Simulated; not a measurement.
# SrPO3, r2SCAN: a self-consistent calculation at fixed positions

Program: an electronic-structure code (development build), plane waves with its own PAW datasets. The cell is a known structure type with other elements put in, then strained and with its atoms displaced. It was generated, and needn't be a real material.

## Input

Lengths are in Å, energies in eV and positions fractional. Keys for the starting density, mixing and convergence are left out.

```yaml
crystal:
  lattice:
    - [3.916572, -0.038558, 0.0031]
    - [-0.038558, 3.930879, 0.034261]
    - [0.0031, 0.034261, 3.729586]
  atoms:
    - { symbol: Sr, position: [0.002239, 0.000109, 0.901739] }
    - { symbol: P, position: [0.489773, 0.461288, 0.51666] }
    - { symbol: O, position: [0.017339, 0.471489, 0.468995] }
    - { symbol: O, position: [0.451043, 0.059217, 0.509252] }
    - { symbol: O, position: [0.511541, 0.541917, 0.03188] }
kpoints:
  mp_grid: { grid: [5, 5, 5], shift: [0.5, 0.5, 0.5] }
magnetization:
  spin_polarized: false
scf:
  occupations: { method: fermi_dirac }
  lower_state_search: "off"
hamiltonian:
  pseudopotentials: { kind: paw }
  xc: r2scan
basis:
  ecutwfc: 500
```

## Result

- Free energy: -6022.5021 eV per cell, -1204.5004 eV per atom (its zero depends on the PAW datasets)
- Energy extrapolated to zero smearing: -6022.4881 eV per cell
- Valence electrons: 33
- k-points at the start of the run: 63
- Spin: not polarised

Electrons near each atom are the smooth valence density's integral over a sphere (radii in Å: Sr 1.40, P 1.39, O 0.95). The spheres may overlap, only waves up to 11 Å⁻¹ are summed, and the values aren't ionic charges.

| Atom | Electrons |
|---|---|
| Sr 1 | 8.15 |
| P 2 | 6.35 |
| O 3 | 5.74 |
| O 4 | 5.93 |
| O 5 | 5.74 |

Long-wave Fourier components of the smooth valence density, as its integral over the cell times exp(-iG·r), in electrons:

| h k l | d, Å | Re | Im |
|---|---|---|---|
| 0 1 0 | 3.930 | -1.53 | -1.99 |
| 1 0 0 | 3.916 | -1.25 | -1.97 |
| 0 0 1 | 3.729 | -2.55 | 1.96 |
| 1 -1 0 | 2.802 | 2.25 | -0.96 |
| 1 1 0 | 2.747 | 0.76 | -1.16 |
| 0 1 1 | 2.730 | 0.86 | 7.75 |
| 1 0 1 | 2.703 | 0.39 | 4.05 |
| 1 0 -1 | 2.698 | 0.23 | 0.05 |
| 0 1 -1 | 2.681 | 0.37 | -0.43 |
| 1 -1 -1 | 2.252 | 10.8 | 0.36 |
| 1 -1 1 | 2.228 | 11.6 | 3.56 |
| 1 1 1 | 2.227 | 11.7 | 0.27 |
| 1 1 -1 | 2.197 | 12.0 | -2.82 |
| 0 2 0 | 1.965 | 9.89 | -2.48 |

This state isn't known to be the ground state.
